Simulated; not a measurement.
# SnMg2, HSE06: a self-consistent calculation at fixed positions

Program: an electronic-structure code (development build), plane waves with its own PAW datasets. The cell is strained, with displaced atoms. It was generated, and needn't be a real material.

## Input

Lengths are in Å, energies in eV and positions fractional. Keys for the starting density, mixing and convergence are left out.

```yaml
crystal:
  lattice:
    - [0.0166, 3.438007, 3.463711]
    - [3.423055, 0.052656, 3.427654]
    - [3.469995, 3.44889, 0.005717]
  atoms:
    - { symbol: Sn, position: [0.998429, 0.009358, 0.987929] }
    - { symbol: Mg, position: [0.21692, 0.2256, 0.289751] }
    - { symbol: Mg, position: [0.741053, 0.737814, 0.801294] }
kpoints:
  mp_grid: { grid: [3, 3, 3], shift: [0, 0, 0] }
magnetization:
  spin_polarized: false
scf:
  occupations: { method: fermi_dirac, width: 0.0211 }
hamiltonian:
  pseudopotentials: { kind: paw }
  xc: hse06
basis:
  ecutwfc: 420
```

## Result

The hybrid ran on the mesh above. Its free energy and density were then corrected to a 5×5×5 mesh, by adding the change that a PBE run showed between the two meshes.

- Free energy: -9877.1533 eV per cell, -3292.3844 eV per atom (its zero depends on the PAW datasets)
- Valence electrons: 34
- k-points at the start of the run: 14
- Spin: not polarised

Electrons near each atom are the smooth valence density's integral over a sphere (radii in Å: Sn 1.40, Mg 1.40). The spheres may overlap, only waves up to 11 Å⁻¹ are summed, and the values aren't ionic charges.

| Atom | Electrons |
|---|---|
| Sn 1 | 12.42 |
| Mg 2 | 8.81 |
| Mg 3 | 8.81 |

Long-wave Fourier components of the smooth valence density, as its integral over the cell times exp(-iG·r), in electrons:

| h k l | d, Å | Re | Im |
|---|---|---|---|
| 1 1 1 | 3.993 | 7.80 | 0.37 |
| 0 0 1 | 3.983 | 10.7 | 0.63 |
| 1 0 0 | 3.967 | 11.3 | 0.25 |
| 0 1 0 | 3.911 | 10.6 | -0.53 |
| 1 1 0 | 3.442 | -5.18 | -4.11 |
| 0 1 1 | 3.438 | -5.46 | 2.71 |
| 1 0 1 | 3.417 | -5.50 | 3.07 |
| 1 1 2 | 2.446 | 18.5 | -3.37 |
| 1 0 -1 | 2.443 | 18.3 | 4.81 |
| 2 1 1 | 2.440 | 19.0 | 1.41 |
| 1 2 1 | 2.422 | 19.0 | 0.75 |
| 0 1 -1 | 2.410 | 18.1 | 4.14 |
| 1 -1 0 | 2.401 | 19.1 | 0.66 |
| 0 1 2 | 2.086 | 4.19 | 1.08 |

This state isn't known to be the ground state.
